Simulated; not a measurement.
# O6NiSr2Mo, r2SCAN +U: a self-consistent calculation at fixed positions

Program: an electronic-structure code (development build), plane waves with its own PAW datasets. The cell is a slab in vacuum. It was generated, and needn't be a real material.

## Input

Lengths are in Å, energies in eV and positions fractional. Keys for the starting density, mixing and convergence are left out.

```yaml
crystal:
  lattice:
    - [5.433127, 0.0, 0.0]
    - [2.709611, -4.701294, 0.0]
    - [0.0, 0.0, 12.223771]
  atoms:
    - { symbol: O, position: [0.528715, 0.570532, 0.299622] }
    - { symbol: O, position: [0.419855, 0.829524, 0.120925] }
    - { symbol: O, position: [0.866006, 0.851674, 0.135357] }
    - { symbol: O, position: [0.054087, 0.565162, 0.321595] }
    - { symbol: O, position: [0.961101, 0.362509, 0.148638] }
    - { symbol: O, position: [0.597706, 0.997661, 0.315509] }
    - { symbol: Ni, position: [0.701299, 0.732572, 0.232317], spin: 2.0 }
    - { symbol: Sr, position: [0.424139, 0.326589, 0.134871] }
    - { symbol: Sr, position: [0.023334, 0.052764, 0.289409] }
    - { symbol: Mo, position: [0.083419, 0.019917, 0.052522], spin: 2.0 }
kpoints:
  mp_grid: { grid: [4, 4, 1], shift: [0.5, 0.0, 0.0] }
magnetization:
  spin_polarized: true
scf:
  occupations: { method: gaussian, width: 0.064 }
hamiltonian:
  pseudopotentials: { kind: paw }
  xc: r2scan
  hubbard:
    projectors: all-electron-ortho-atomic
    sites:
      - { species: Mo, l: d, u: 2.2, j: 0.52 }
      - { species: Ni, l: d, u: 3.23, j: 0.82 }
basis:
  ecutwfc: 500
```

## Result

- Free energy: -21327.7120 eV per cell, -2132.7712 eV per atom (its zero depends on the PAW datasets)
- Energy extrapolated to zero smearing: -21327.7120 eV per cell
- Valence electrons: 88
- k-points at the start of the run: 8
- Spin: collinear
- Total spin moment of the cell: about 2.0 μB

Electrons near each atom are the smooth valence density's integral over a sphere (radii in Å: O 0.95, Ni 1.38, Sr 1.40, Mo 1.40). The spheres may overlap, only waves up to 11 Å⁻¹ are summed, and the values aren't ionic charges. The spin moments are the program's own, from other spheres that don't overlap.

| Atom | Electrons | Spin moment, μB |
|---|---|---|
| O 1 | 5.59 | -0.34 |
| O 2 | 5.81 | 0.04 |
| O 3 | 5.76 | 0.04 |
| O 4 | 5.38 | -0.87 |
| O 5 | 5.74 | 0.05 |
| O 6 | 5.72 | -0.28 |
| Ni 7 | 19.68 | 0.61 |
| Sr 8 | 8.10 | 0.01 |
| Sr 9 | 8.16 | 0.01 |
| Mo 10 | 13.05 | 1.12 |

Long-wave Fourier components of the smooth valence density, as its integral over the cell times exp(-iG·r), in electrons:

| h k l | d, Å | Re | Im |
|---|---|---|---|
| 0 0 1 | 12.224 | 23.3 | -67.8 |
| 0 0 2 | 6.112 | -29.0 | -19.8 |
| 1 0 0 | 4.707 | 4.59 | 10.6 |
| 0 1 0 | 4.701 | 9.99 | 15.5 |
| 1 1 0 | 4.701 | -7.35 | -10.5 |
| 1 0 1 | 4.393 | 20.0 | -3.37 |
| 1 0 -1 | 4.393 | -8.20 | -4.83 |
| 0 1 1 | 4.388 | 24.8 | -3.32 |
| 0 1 -1 | 4.388 | -6.28 | 2.04 |
| 1 1 1 | 4.388 | -2.04 | 5.01 |
| 1 1 -1 | 4.388 | 11.3 | -18.3 |
| 0 0 3 | 4.075 | 0.90 | 4.29 |
| 1 0 2 | 3.729 | 7.13 | -20.8 |
| 1 0 -2 | 3.729 | 8.82 | -16.6 |

This state isn't known to be the ground state.
